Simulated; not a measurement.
# Br3RbCa, PBE: a self-consistent calculation at fixed positions

Program: an electronic-structure code (development build), plane waves with its own PAW datasets. The cell is a known structure type with other elements put in, at an estimated volume. It was generated, and needn't be a real material.

## Input

Lengths are in Å, energies in eV and positions fractional. Keys for the starting density, mixing and convergence are left out.

```yaml
crystal:
  lattice:
    - [5.227501, 0.0, 0.0]
    - [0.0, 5.227501, 0.0]
    - [0.0, 0.0, 5.227501]
  atoms:
    - { symbol: Br, position: [0.0, 0.5, 0.5] }
    - { symbol: Br, position: [0.5, 0.0, 0.5] }
    - { symbol: Br, position: [0.5, 0.5, 0.0] }
    - { symbol: Rb, position: [0.0, 0.0, 0.0] }
    - { symbol: Ca, position: [0.5, 0.5, 0.5] }
kpoints:
  mp_grid: { grid: [4, 4, 4], shift: [0.0, 0.0, 0.0] }
magnetization:
  spin_polarized: false
scf:
  occupations: { method: cold, width: 0.0252 }
  lower_state_search: "off"
hamiltonian:
  pseudopotentials: { kind: paw }
  xc: pbe
basis:
  ecutwfc: 420
```

## Result

- Free energy: -13442.3650 eV per cell, -2688.4730 eV per atom (its zero depends on the PAW datasets)
- Energy extrapolated to zero smearing: -13442.3650 eV per cell
- Valence electrons: 40
- k-points at the start of the run: 10
- Spin: not polarised

Electrons near each atom are the smooth valence density's integral over a sphere (radii in Å: Br 1.40, Rb 1.40, Ca 1.40). The spheres may overlap, only waves up to 11 Å⁻¹ are summed, and the values aren't ionic charges.

| Atom | Electrons |
|---|---|
| Br 1 | 6.23 |
| Br 2 | 6.23 |
| Br 3 | 6.23 |
| Rb 4 | 7.44 |
| Ca 5 | 8.83 |

Long-wave Fourier components of the smooth valence density, as its integral over the cell times exp(-iG·r), in electrons:

| h k l | d, Å | Re | Im |
|---|---|---|---|
| 0 0 1 | 5.228 | -6.57 | 0.00 |
| 0 1 0 | 5.228 | -6.57 | 0.00 |
| 1 0 0 | 5.228 | -6.57 | 0.00 |
| 0 1 1 | 3.696 | 7.78 | 0.00 |
| 0 1 -1 | 3.696 | 7.78 | 0.00 |
| 1 0 1 | 3.696 | 7.78 | 0.00 |
| 1 0 -1 | 3.696 | 7.78 | 0.00 |
| 1 1 0 | 3.696 | 7.78 | 0.00 |
| 1 -1 0 | 3.696 | 7.78 | 0.00 |
| 1 1 1 | 3.018 | 7.33 | 0.00 |
| 1 1 -1 | 3.018 | 7.33 | 0.00 |
| 1 -1 1 | 3.018 | 7.33 | 0.00 |
| 1 -1 -1 | 3.018 | 7.33 | 0.00 |
| 0 0 2 | 2.614 | 14.8 | 0.00 |

This state isn't known to be the ground state.
